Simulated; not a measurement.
# LuH2Sn3Zn3N3, r2SCAN: a self-consistent calculation at fixed positions

Program: an electronic-structure code (development build), plane waves with its own PAW datasets. The cell is a stack of two films. It was generated, and needn't be a real material.

## Input

Lengths are in Å, energies in eV and positions fractional. Keys for the starting density, mixing and convergence are left out.

```yaml
crystal:
  lattice:
    - [4.1611, -0.004878, -0.035283]
    - [2.084773, -3.483091, -0.009653]
    - [-0.1296, -0.033884, 15.047011]
  atoms:
    - { symbol: Lu, position: [0.756226, 0.759658, 0.078116] }
    - { symbol: H, position: [0.115212, 0.105239, 0.04426] }
    - { symbol: H, position: [0.431851, 0.443171, 0.114601] }
    - { symbol: Sn, position: [0.801681, 0.902266, 0.235624] }
    - { symbol: Zn, position: [0.772431, 0.929224, 0.475718] }
    - { symbol: Zn, position: [0.783766, 0.926802, 0.813581] }
    - { symbol: "N", position: [0.128247, 0.238324, 0.644799] }
    - { symbol: Zn, position: [0.46518, 0.57756, 0.229313] }
    - { symbol: "N", position: [0.105741, 0.251494, 0.364792] }
    - { symbol: "N", position: [0.109595, 0.242366, 0.924168] }
    - { symbol: Sn, position: [0.45721, 0.563291, 0.530176] }
    - { symbol: Sn, position: [0.443975, 0.586177, 0.752275] }
kpoints:
  mp_grid: { grid: [5, 5, 2], shift: [0.5, 0.5, 0.5] }
magnetization:
  spin_polarized: false
scf:
  occupations: { method: fermi_dirac, width: 0.0146 }
  lower_state_search: "off"
hamiltonian:
  pseudopotentials: { kind: paw }
  xc: r2scan
basis:
  ecutwfc: 500
```

## Result

- Free energy: -44006.5666 eV per cell, -3667.2139 eV per atom (its zero depends on the PAW datasets)
- Energy extrapolated to zero smearing: -44006.5647 eV per cell
- Valence electrons: 120
- k-points at the start of the run: 25
- Spin: not polarised

Electrons near each atom are the smooth valence density's integral over a sphere (radii in Å: Lu 1.40, H 0.66, Sn 1.40, Zn 1.40, N 1.02). The spheres may overlap, only waves up to 11 Å⁻¹ are summed, and the values aren't ionic charges.

| Atom | Electrons |
|---|---|
| Lu 1 | 22.83 |
| H 2 | 0.59 |
| H 3 | 0.65 |
| Sn 4 | 12.66 |
| Zn 5 | 11.30 |
| Zn 6 | 11.21 |
| N 7 | 4.31 |
| Zn 8 | 11.79 |
| N 9 | 4.24 |
| N 10 | 4.25 |
| Sn 11 | 12.21 |
| Sn 12 | 12.17 |

Long-wave Fourier components of the smooth valence density, as its integral over the cell times exp(-iG·r), in electrons:

| h k l | d, Å | Re | Im |
|---|---|---|---|
| 0 0 1 | 15.045 | 3.90 | -10.0 |
| 0 0 2 | 7.523 | -6.50 | -14.7 |
| 0 0 3 | 5.015 | -25.2 | -11.8 |
| 0 0 4 | 3.761 | 24.8 | -16.8 |
| 1 1 0 | 3.575 | -5.68 | 13.9 |
| 1 0 0 | 3.567 | -11.2 | 29.5 |
| 1 1 -1 | 3.488 | -24.4 | -11.2 |
| 1 0 -1 | 3.485 | -6.61 | 15.7 |
| 0 1 0 | 3.481 | 0.97 | 32.1 |
| 1 1 1 | 3.469 | -16.7 | 8.68 |
| 1 0 1 | 3.458 | 19.9 | 12.5 |
| 0 1 1 | 3.394 | 14.8 | 10.1 |
| 0 1 -1 | 3.388 | -7.49 | 14.7 |
| 1 0 -2 | 3.245 | -0.30 | -2.64 |

This state isn't known to be the ground state.
